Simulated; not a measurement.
# Pd3Tl3Dy3, r2SCAN: a self-consistent calculation at fixed positions

Program: an electronic-structure code (development build), plane waves with its own PAW datasets. The cell is strained, with displaced atoms. It was generated, and needn't be a real material.

## Input

Lengths are in Å, energies in eV and positions fractional. Keys for the starting density, mixing and convergence are left out.

```yaml
crystal:
  lattice:
    - [7.954257, 0.007047, 0.245538]
    - [-3.971026, 6.57795, -0.050443]
    - [0.118634, 0.040351, 3.786615]
  atoms:
    - { symbol: Pd, position: [0.012283, 0.99987, 0.436646] }
    - { symbol: Pd, position: [0.358486, 0.688549, 0.90863] }
    - { symbol: Pd, position: [0.688031, 0.319589, 0.94765] }
    - { symbol: Tl, position: [0.288535, 0.026998, 0.008607] }
    - { symbol: Tl, position: [0.744484, 0.72971, 0.99017] }
    - { symbol: Tl, position: [0.003638, 0.238036, 0.946023] }
    - { symbol: Dy, position: [0.560462, 0.024738, 0.457875] }
    - { symbol: Dy, position: [0.38501, 0.403784, 0.483939] }
    - { symbol: Dy, position: [0.047608, 0.603406, 0.573659] }
kpoints:
  mp_grid: { grid: [3, 3, 5], shift: [0.5, 0.0, 0.0] }
magnetization:
  spin_polarized: false
scf:
  occupations: { method: fermi_dirac, width: 0.0645 }
  lower_state_search: standard
hamiltonian:
  pseudopotentials: { kind: paw }
  xc: r2scan
basis:
  ecutwfc: 500
```

## Result

- Free energy: -87177.5650 eV per cell, -9686.3961 eV per atom (its zero depends on the PAW datasets)
- Energy extrapolated to zero smearing: -87177.2987 eV per cell
- Valence electrons: 153
- k-points at the start of the run: 23
- Spin: not polarised

Electrons near each atom are the smooth valence density's integral over a sphere (radii in Å: Pd 1.40, Tl 1.40, Dy 1.40). The spheres may overlap, only waves up to 11 Å⁻¹ are summed, and the values aren't ionic charges.

| Atom | Electrons |
|---|---|
| Pd 1 | 17.49 |
| Pd 2 | 17.48 |
| Pd 3 | 17.43 |
| Tl 4 | 11.62 |
| Tl 5 | 11.40 |
| Tl 6 | 11.52 |
| Dy 7 | 18.00 |
| Dy 8 | 17.87 |
| Dy 9 | 17.90 |

Long-wave Fourier components of the smooth valence density, as its integral over the cell times exp(-iG·r), in electrons:

| h k l | d, Å | Re | Im |
|---|---|---|---|
| 1 0 0 | 6.803 | -4.95 | -9.23 |
| 1 -1 0 | 6.798 | -7.61 | -0.09 |
| 0 1 0 | 6.580 | 2.56 | -3.72 |
| 2 -1 0 | 3.971 | 21.3 | -9.37 |
| 1 1 0 | 3.841 | 11.3 | 9.86 |
| 1 -2 0 | 3.839 | 11.1 | 0.90 |
| 0 0 1 | 3.780 | -4.53 | 10.7 |
| 2 0 0 | 3.401 | 16.9 | 0.75 |
| 2 -2 0 | 3.399 | 33.2 | 7.26 |
| 1 0 1 | 3.399 | -4.54 | 13.5 |
| 1 -1 1 | 3.365 | -9.75 | -14.0 |
| 0 1 1 | 3.309 | -11.4 | -16.3 |
| 0 2 0 | 3.290 | 8.86 | -9.22 |
| 0 1 -1 | 3.248 | -0.20 | 16.8 |

This state isn't known to be the ground state.
